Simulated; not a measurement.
# PbNi4As3, a composed functional: a self-consistent calculation at fixed positions

Program: an electronic-structure code (development build), plane waves with its own PAW datasets. The cell is a known structure type with other elements put in, at an estimated volume. It was generated, and needn't be a real material.

## Input

Lengths are in Å, energies in eV and positions fractional. Keys for the starting density, mixing and convergence are left out.

```yaml
crystal:
  lattice:
    - [3.865478, 0.0, 0.0]
    - [0.0, 3.865478, 0.0]
    - [0.0, 0.0, 9.595585]
  atoms:
    - { symbol: Pb, position: [0.0, 0.0, 0.5] }
    - { symbol: Ni, position: [0.0, 0.5, 0.15912] }
    - { symbol: Ni, position: [0.5, 0.0, 0.15912] }
    - { symbol: Ni, position: [0.0, 0.5, 0.84088] }
    - { symbol: Ni, position: [0.5, 0.0, 0.84088] }
    - { symbol: As, position: [0.5, 0.5, 0.29233] }
    - { symbol: As, position: [0.5, 0.5, 0.70767] }
    - { symbol: As, position: [0.0, 0.0, 0.0] }
kpoints:
  mp_grid: { grid: [5, 5, 2], shift: [0.5, 0.5, 0.5] }
magnetization:
  spin_polarized: false
scf:
  occupations: { method: fermi_dirac }
  lower_state_search: "off"
hamiltonian:
  pseudopotentials: { kind: paw }
  xc: { exchange: r2scan, correlation: pbe }
basis:
  ecutwfc: 500
```

## Result

- Free energy: -49890.6701 eV per cell, -6236.3338 eV per atom (its zero depends on the PAW datasets)
- Energy extrapolated to zero smearing: -49890.5733 eV per cell
- Valence electrons: 131
- k-points at the start of the run: 6
- Spin: not polarised

Electrons near each atom are the smooth valence density's integral over a sphere (radii in Å: Pb 1.40, Ni 1.38, As 1.40). The spheres may overlap, only waves up to 11 Å⁻¹ are summed, and the values aren't ionic charges.

| Atom | Electrons |
|---|---|
| Pb 1 | 11.79 |
| Ni 2 | 17.78 |
| Ni 3 | 17.78 |
| Ni 4 | 17.78 |
| Ni 5 | 17.78 |
| As 6 | 14.34 |
| As 7 | 14.34 |
| As 8 | 14.33 |

Long-wave Fourier components of the smooth valence density, as its integral over the cell times exp(-iG·r), in electrons:

| h k l | d, Å | Re | Im |
|---|---|---|---|
| 0 0 1 | 9.596 | 31.5 | 0.00 |
| 0 0 2 | 4.798 | -25.2 | 0.00 |
| 0 1 0 | 3.865 | -2.48 | 0.00 |
| 1 0 0 | 3.865 | -2.48 | 0.00 |
| 0 1 1 | 3.586 | 8.33 | 0.00 |
| 0 1 -1 | 3.586 | 8.33 | 0.00 |
| 1 0 1 | 3.586 | 8.33 | 0.00 |
| 1 0 -1 | 3.586 | 8.33 | 0.00 |
| 0 0 3 | 3.199 | -38.0 | 0.00 |
| 0 1 2 | 3.010 | 34.8 | 0.00 |
| 0 1 -2 | 3.010 | 34.8 | 0.00 |
| 1 0 2 | 3.010 | 34.8 | 0.00 |
| 1 0 -2 | 3.010 | 34.8 | 0.00 |
| 1 1 0 | 2.733 | -17.0 | 0.00 |

This state isn't known to be the ground state.
